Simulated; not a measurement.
# V2As2, PBE +U: a self-consistent calculation at fixed positions

Program: an electronic-structure code (development build), plane waves with its own PAW datasets. The cell is a known structure type with other elements put in, at an estimated volume. It was generated, and needn't be a real material.

## Input

Lengths are in Å, energies in eV and positions fractional. Keys for the starting density, mixing and convergence are left out.

```yaml
crystal:
  lattice:
    - [2.88534761, 2.88534761, 0.0]
    - [-2.88534761, 2.88534761, 0.0]
    - [0.0, 0.0, 5.77069522]
  atoms:
    - { symbol: V, position: [0.0, 0.0, 0.0], spin: 2.0 }
    - { symbol: V, position: [0.5, 0.5, 0.5], spin: 2.0 }
    - { symbol: As, position: [0.5, 0.0, 0.25] }
    - { symbol: As, position: [0.0, 0.5, 0.75] }
kpoints:
  mp_grid: { grid: [5, 5, 3], shift: [0.5, 0.5, 0.0] }
magnetization:
  spin_polarized: true
scf:
  occupations: { method: fermi_dirac }
hamiltonian:
  pseudopotentials: { kind: paw }
  xc: pbe
  hubbard:
    projectors: all-electron-ortho-atomic
    sites: [{ species: V, l: d, u_eff: 3.75 }]
basis:
  ecutwfc: 420
```

## Result

- Free energy: -15531.0747 eV per cell, -3882.7687 eV per atom (its zero depends on the PAW datasets)
- Energy extrapolated to zero smearing: -15531.0623 eV per cell
- Valence electrons: 56
- k-points at the start of the run: 12
- Spin: collinear
- Total spin moment of the cell: about 4.0 μB

Electrons near each atom are the smooth valence density's integral over a sphere (radii in Å: V 1.40, As 1.40). The spheres may overlap, only waves up to 11 Å⁻¹ are summed, and the values aren't ionic charges. The spin moments are the program's own, from other spheres that don't overlap.

| Atom | Electrons | Spin moment, μB |
|---|---|---|
| V 1 | 11.95 | 2.06 |
| V 2 | 11.95 | 2.06 |
| As 3 | 14.34 | -0.20 |
| As 4 | 14.34 | -0.20 |

Long-wave Fourier components of the smooth valence density, as its integral over the cell times exp(-iG·r), in electrons:

| h k l | d, Å | Re | Im |
|---|---|---|---|
| 0 1 1 | 3.332 | 17.7 | -21.7 |
| 0 1 -1 | 3.332 | 17.7 | 21.7 |
| 1 0 1 | 3.332 | 17.7 | 21.7 |
| 1 0 -1 | 3.332 | 17.7 | -21.7 |
| 0 0 2 | 2.885 | -3.48 | 0.00 |
| 1 1 0 | 2.885 | -3.47 | 0.00 |
| 1 -1 0 | 2.885 | -3.47 | 0.00 |
| 0 2 0 | 2.040 | 26.3 | 0.00 |
| 1 1 2 | 2.040 | 26.3 | 0.00 |
| 1 1 -2 | 2.040 | 26.3 | 0.00 |
| 1 -1 2 | 2.040 | 26.3 | 0.00 |
| 1 -1 -2 | 2.040 | 26.3 | 0.00 |
| 2 0 0 | 2.040 | 26.3 | 0.00 |
| 0 1 3 | 1.740 | 9.62 | 12.1 |

This state isn't known to be the ground state.
